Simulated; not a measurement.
# Bi4O4Cl4, r2SCAN: a self-consistent calculation at fixed positions

Program: an electronic-structure code (development build), plane waves with its own PAW datasets. The cell is a slab in vacuum. It was generated, and needn't be a real material.

## Input

Lengths are in Å, energies in eV and positions fractional. Keys for the starting density, mixing and convergence are left out.

```yaml
crystal:
  lattice:
    - [3.925888, 0.0, 0.0]
    - [-0.170499, 8.004526, 0.0]
    - [0.0, 0.0, 23.00192534]
  atoms:
    - { symbol: Bi, position: [0.50531, 0.179457, 0.36953428] }
    - { symbol: Bi, position: [0.473938, 0.174991, 0.53781387] }
    - { symbol: Bi, position: [0.959544, 0.848694, 0.46535264] }
    - { symbol: Bi, position: [0.020065, 0.833444, 0.63046572] }
    - { symbol: O, position: [0.967648, 0.993118, 0.3795972] }
    - { symbol: O, position: [0.92876, 0.014426, 0.54601049] }
    - { symbol: O, position: [0.500039, 0.995203, 0.47083077] }
    - { symbol: O, position: [0.422458, 0.010206, 0.62179814] }
    - { symbol: Cl, position: [0.469004, 0.654601, 0.37783346] }
    - { symbol: Cl, position: [0.528106, 0.667257, 0.5469659] }
    - { symbol: Cl, position: [0.015865, 0.365395, 0.47196296] }
    - { symbol: Cl, position: [0.9731, 0.356238, 0.62728099] }
kpoints:
  mp_grid: { grid: [5, 3, 1], shift: [0.0, 0.0, 0.0] }
magnetization:
  spin_polarized: false
scf:
  occupations: { method: fermi_dirac, width: 0.1051 }
  lower_state_search: "off"
hamiltonian:
  pseudopotentials: { kind: paw }
  xc: r2scan
efield:
  axis: 3
  dipole_correction: true
  amplitude: 0.032
basis:
  ecutwfc: 500
```

## Result

- Free energy: -56252.1333 eV per cell, -4687.6778 eV per atom (its zero depends on the PAW datasets)
- Energy extrapolated to zero smearing: -56252.0834 eV per cell
- Valence electrons: 112
- k-points at the start of the run: 8
- Spin: not polarised

Electrons near each atom are the smooth valence density's integral over a sphere (radii in Å: Bi 1.40, O 0.95, Cl 1.28). The spheres may overlap, only waves up to 11 Å⁻¹ are summed, and the values aren't ionic charges.

| Atom | Electrons |
|---|---|
| Bi 1 | 12.38 |
| Bi 2 | 12.65 |
| Bi 3 | 12.61 |
| Bi 4 | 12.52 |
| O 5 | 5.49 |
| O 6 | 5.66 |
| O 7 | 5.71 |
| O 8 | 5.58 |
| Cl 9 | 6.13 |
| Cl 10 | 6.17 |
| Cl 11 | 6.15 |
| Cl 12 | 6.12 |

Long-wave Fourier components of the smooth valence density, as the integral over the cell of the density times exp(-iG·r), in electrons:

| h k l | d, Å | Re | Im |
|---|---|---|---|
| 0 0 1 | 23.002 | -92.5 | 1.91 |
| 0 0 2 | 11.501 | 46.4 | -3.07 |
| 0 1 0 | 8.005 | 34.1 | -0.94 |
| 0 0 3 | 7.667 | -1.53 | 3.21 |
| 0 1 1 | 7.560 | -34.4 | 1.34 |
| 0 1 -1 | 7.560 | -22.7 | 0.22 |
| 0 1 2 | 6.570 | 21.3 | -1.41 |
| 0 1 -2 | 6.570 | 9.36 | 0.39 |
| 0 0 4 | 5.750 | -19.2 | -2.64 |
| 0 1 3 | 5.537 | -0.90 | 1.42 |
| 0 1 -3 | 5.537 | -2.90 | -0.34 |
| 0 1 4 | 4.670 | -15.8 | -1.53 |
| 0 1 -4 | 4.670 | 5.93 | -0.53 |
| 0 0 5 | 4.600 | 11.8 | 1.88 |

This state isn't known to be the ground state.
